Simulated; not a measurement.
# Se10C6, a composed functional: a self-consistent calculation at fixed positions

Program: an electronic-structure code (development build), plane waves with its own PAW datasets. The cell is a known structure type with other elements put in, then strained and with its atoms displaced. It was generated, and needn't be a real material.

## Input

Lengths are in Å, energies in eV and positions fractional. Keys for the starting density, mixing and convergence are left out.

```yaml
crystal:
  lattice:
    - [7.241066, 0.066893, 0.06232]
    - [0.057941, 6.319626, 0.082534]
    - [0.051702, 0.079051, 6.078774]
  atoms:
    - { symbol: Se, position: [0.528552, 0.367468, 0.137664] }
    - { symbol: Se, position: [0.004919, 0.654631, 0.622931] }
    - { symbol: Se, position: [0.24738, 0.115085, 0.62203] }
    - { symbol: Se, position: [0.247404, 0.888739, 0.130791] }
    - { symbol: Se, position: [0.763093, 0.173984, 0.587997] }
    - { symbol: Se, position: [0.760004, 0.867849, 0.169609] }
    - { symbol: Se, position: [0.490154, 0.655991, 0.996335] }
    - { symbol: Se, position: [0.000925, 0.311717, 0.477952] }
    - { symbol: C, position: [0.518343, 0.368361, 0.485341] }
    - { symbol: C, position: [0.01351, 0.608381, 0.000828] }
    - { symbol: Se, position: [0.53409, 0.652395, 0.654146] }
    - { symbol: Se, position: [0.003833, 0.324655, 0.165262] }
    - { symbol: C, position: [0.244867, 0.218545, 0.954792] }
    - { symbol: C, position: [0.241243, 0.818596, 0.516298] }
    - { symbol: C, position: [0.739024, 0.232769, 0.988965] }
    - { symbol: C, position: [0.74057, 0.840032, 0.493228] }
kpoints:
  mp_grid: { grid: [3, 3, 3], shift: [0.0, 0.5, 0.0] }
magnetization:
  spin_polarized: false
scf:
  occupations: { method: fermi_dirac }
  lower_state_search: "off"
hamiltonian:
  pseudopotentials: { kind: paw }
  xc: { exchange: r2scan, correlation: pbe }
basis:
  ecutwfc: 500
```

## Result

- Free energy: -56245.5591 eV per cell, -3515.3474 eV per atom (its zero depends on the PAW datasets)
- Energy extrapolated to zero smearing: -56245.4262 eV per cell
- Valence electrons: 184
- k-points at the start of the run: 14
- Spin: not polarised

Electrons near each atom are the smooth valence density's integral over a sphere (radii in Å: Se 1.40, C 1.06). The spheres may overlap, only waves up to 11 Å⁻¹ are summed, and the values aren't ionic charges.

| Atom | Electrons |
|---|---|
| Se 1 | 15.69 |
| Se 2 | 15.11 |
| Se 3 | 15.25 |
| Se 4 | 14.91 |
| Se 5 | 15.43 |
| Se 6 | 15.03 |
| Se 7 | 15.92 |
| Se 8 | 16.46 |
| C 9 | 3.44 |
| C 10 | 3.29 |
| Se 11 | 15.42 |
| Se 12 | 15.93 |
| C 13 | 3.33 |
| C 14 | 3.46 |
| C 15 | 3.42 |
| C 16 | 3.55 |

Long-wave Fourier components of the smooth valence density, as its integral over the cell times exp(-iG·r), in electrons:

| h k l | d, Å | Re | Im |
|---|---|---|---|
| 1 0 0 | 7.239 | 3.10 | 3.96 |
| 0 1 0 | 6.317 | -8.48 | -4.70 |
| 0 0 1 | 6.077 | -7.50 | -7.55 |
| 1 1 0 | 4.803 | 8.77 | -28.6 |
| 1 -1 0 | 4.718 | 3.69 | 13.7 |
| 1 0 1 | 4.693 | -19.9 | -10.5 |
| 1 0 -1 | 4.616 | -29.4 | -0.52 |
| 0 1 1 | 4.437 | -13.1 | 12.5 |
| 0 1 -1 | 4.324 | 3.27 | 20.0 |
| 1 1 1 | 3.826 | 13.4 | -0.43 |
| 1 -1 -1 | 3.742 | 4.90 | -1.62 |
| 1 1 -1 | 3.713 | 8.33 | 0.80 |
| 1 -1 1 | 3.712 | 16.3 | -0.68 |
| 2 0 0 | 3.620 | 16.7 | -8.48 |

This state isn't known to be the ground state.
